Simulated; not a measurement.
# B3BiC6, PBE: a self-consistent calculation at fixed positions

Program: an electronic-structure code (development build), plane waves with its own PAW datasets. The cell is a known structure type with other elements put in, then strained and with its atoms displaced. It was generated, and needn't be a real material.

## Input

Lengths are in Å, energies in eV and positions fractional. Keys for the starting density, mixing and convergence are left out.

```yaml
crystal:
  lattice:
    - [3.503604, 2.457155, 0.059838]
    - [3.501743, -2.454502, 0.016679]
    - [1.657677, -0.053523, -6.149592]
  atoms:
    - { symbol: B, position: [0.713419, 0.295489, 0.495642] }
    - { symbol: B, position: [0.305566, 0.189433, 0.313287] }
    - { symbol: B, position: [0.812593, 0.682433, 0.693833] }
    - { symbol: Bi, position: [0.997232, 0.000699, 0.994739] }
    - { symbol: C, position: [0.397835, 0.306633, 0.451911] }
    - { symbol: C, position: [0.685569, 0.598177, 0.559146] }
    - { symbol: C, position: [0.501802, 0.075617, 0.115947] }
    - { symbol: C, position: [0.917559, 0.503059, 0.870823] }
    - { symbol: C, position: [0.792532, 0.019768, 0.693975] }
    - { symbol: C, position: [0.972196, 0.197512, 0.310613] }
kpoints:
  mp_grid: { grid: [5, 5, 3], shift: [0.5, 0.0, 0.0] }
magnetization:
  spin_polarized: false
scf:
  occupations: { method: fermi_dirac }
  lower_state_search: "off"
hamiltonian:
  pseudopotentials: { kind: paw }
  xc: pbe
basis:
  ecutwfc: 420
```

## Result

- Free energy: -14345.4639 eV per cell, -1434.5464 eV per atom (its zero depends on the PAW datasets)
- Energy extrapolated to zero smearing: -14345.3925 eV per cell
- Valence electrons: 48
- k-points at the start of the run: 38
- Spin: not polarised

Electrons near each atom are the smooth valence density's integral over a sphere (radii in Å: B 1.15, Bi 1.40, C 1.06). The spheres may overlap, only waves up to 11 Å⁻¹ are summed, and the values aren't ionic charges.

| Atom | Electrons |
|---|---|
| B 1 | 5.03 |
| B 2 | 4.84 |
| B 3 | 5.28 |
| Bi 4 | 13.28 |
| C 5 | 4.23 |
| C 6 | 4.26 |
| C 7 | 3.85 |
| C 8 | 4.09 |
| C 9 | 4.07 |
| C 10 | 4.10 |

Long-wave Fourier components of the smooth valence density, as its integral over the cell times exp(-iG·r), in electrons:

| h k l | d, Å | Re | Im |
|---|---|---|---|
| 0 0 1 | 6.167 | 4.12 | 0.86 |
| 1 0 0 | 3.988 | 9.46 | 7.87 |
| 0 1 0 | 3.968 | 9.45 | -7.42 |
| 0 1 1 | 3.611 | 3.96 | -0.51 |
| 1 0 1 | 3.571 | 3.56 | 1.12 |
| 1 1 0 | 3.392 | 3.47 | -0.07 |
| 1 1 1 | 3.346 | 4.38 | 0.12 |
| 1 0 -1 | 3.163 | 16.6 | -5.33 |
| 0 1 -1 | 3.117 | 16.6 | 5.60 |
| 0 0 2 | 3.083 | 7.68 | 0.61 |
| 1 1 -1 | 2.701 | 5.08 | 0.40 |
| 0 1 2 | 2.649 | 6.90 | -3.32 |
| 1 1 2 | 2.632 | 9.38 | 0.78 |
| 1 0 2 | 2.613 | 5.86 | 3.89 |

This state isn't known to be the ground state.
